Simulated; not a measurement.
# CaF6Ti, PBE +U with spin-orbit coupling: a self-consistent calculation at fixed positions

Program: an electronic-structure code (development build), plane waves with its own PAW datasets. The cell matches entry 1533036 of the Crystallography Open Database, at 1.040 times its volume per atom.

## Input

Lengths are in Å, energies in eV and positions fractional. Keys for the starting density, mixing and convergence are left out.

```yaml
crystal:
  lattice:
    - [2.923087, 1.687641, 4.77338]
    - [-2.923087, 1.687641, 4.77338]
    - [-2.923087, -5.062933, 0.0]
  atoms:
    - { symbol: Ca, position: [0.0, 0.5, 0.5] }
    - { symbol: F, position: [0.468, 0.724, 0.234] }
    - { symbol: F, position: [0.958, 0.234, 0.724] }
    - { symbol: F, position: [0.958, 0.234, 0.234] }
    - { symbol: F, position: [0.532, 0.276, 0.766] }
    - { symbol: F, position: [0.042, 0.766, 0.766] }
    - { symbol: F, position: [0.042, 0.766, 0.276] }
    - { symbol: Ti, position: [0.0, 0.0, 0.0], spin: 1, spin_axis: [-0.5, -0.86603, 0.0] }
kpoints:
  mp_grid: { grid: [4, 4, 4], shift: [0.0, 0.0, 0.0] }
magnetization:
  noncollinear: true
  spin_orbit: true
scf:
  occupations: { method: fermi_dirac }
hamiltonian:
  pseudopotentials: { kind: paw_fr }
  xc: pbe
  hubbard:
    projectors: all-electron-ortho-atomic
    sites: [{ species: Ti, l: d, u: 7.21, j: 0.93 }]
basis:
  ecutwfc: 420
```

## Result

- Free energy: -9173.7035 eV per cell, -1146.7129 eV per atom (its zero depends on the PAW datasets)
- Energy extrapolated to zero smearing: -9173.7035 eV per cell
- Valence electrons: 64
- k-points at the start of the run: 36
- Spin: spinor wavefunctions, with every site's spin moment under 0.01 μB

Electrons near each atom are the smooth valence density's integral over a sphere (radii in Å: Ca 1.40, F 0.96, Ti 1.40). The spheres may overlap, only waves up to 11 Å⁻¹ are summed, and the values aren't ionic charges.

| Atom | Electrons |
|---|---|
| Ca 1 | 8.65 |
| F 2 | 6.73 |
| F 3 | 6.73 |
| F 4 | 6.73 |
| F 5 | 6.73 |
| F 6 | 6.73 |
| F 7 | 6.73 |
| Ti 8 | 11.40 |

Eigenvalues of the Hubbard occupation matrices (spin and orbital together):

- Ti 8 3d: 0.12 0.12 0.12 0.12 0.12 0.12 0.25 0.25 0.25 0.25

Long-wave Fourier components of the smooth valence density, as the integral over the cell of the density times exp(-iG·r), in electrons:

| h k l | d, Å | Re | Im |
|---|---|---|---|
| 0 0 1 | 4.773 | 2.01 | 0.00 |
| 1 1 0 | 4.773 | 15.5 | 0.00 |
| 0 1 0 | 4.773 | 2.01 | 0.00 |
| 1 0 -1 | 4.773 | 2.01 | 0.00 |
| 0 1 1 | 4.134 | 27.2 | 0.00 |
| 1 0 0 | 4.134 | 27.2 | 0.00 |
| 1 1 -1 | 4.134 | 27.2 | 0.00 |
| 1 1 1 | 2.923 | 2.32 | 0.00 |
| 1 -1 -1 | 2.923 | 1.43 | 0.00 |
| 0 1 -1 | 2.923 | 1.43 | 0.00 |
| 1 0 -2 | 2.923 | 1.43 | 0.00 |
| 1 2 0 | 2.923 | 2.32 | 0.00 |
| 2 1 -1 | 2.923 | 2.32 | 0.00 |
| 0 1 2 | 2.493 | -2.28 | 0.00 |

This state isn't known to be the ground state.
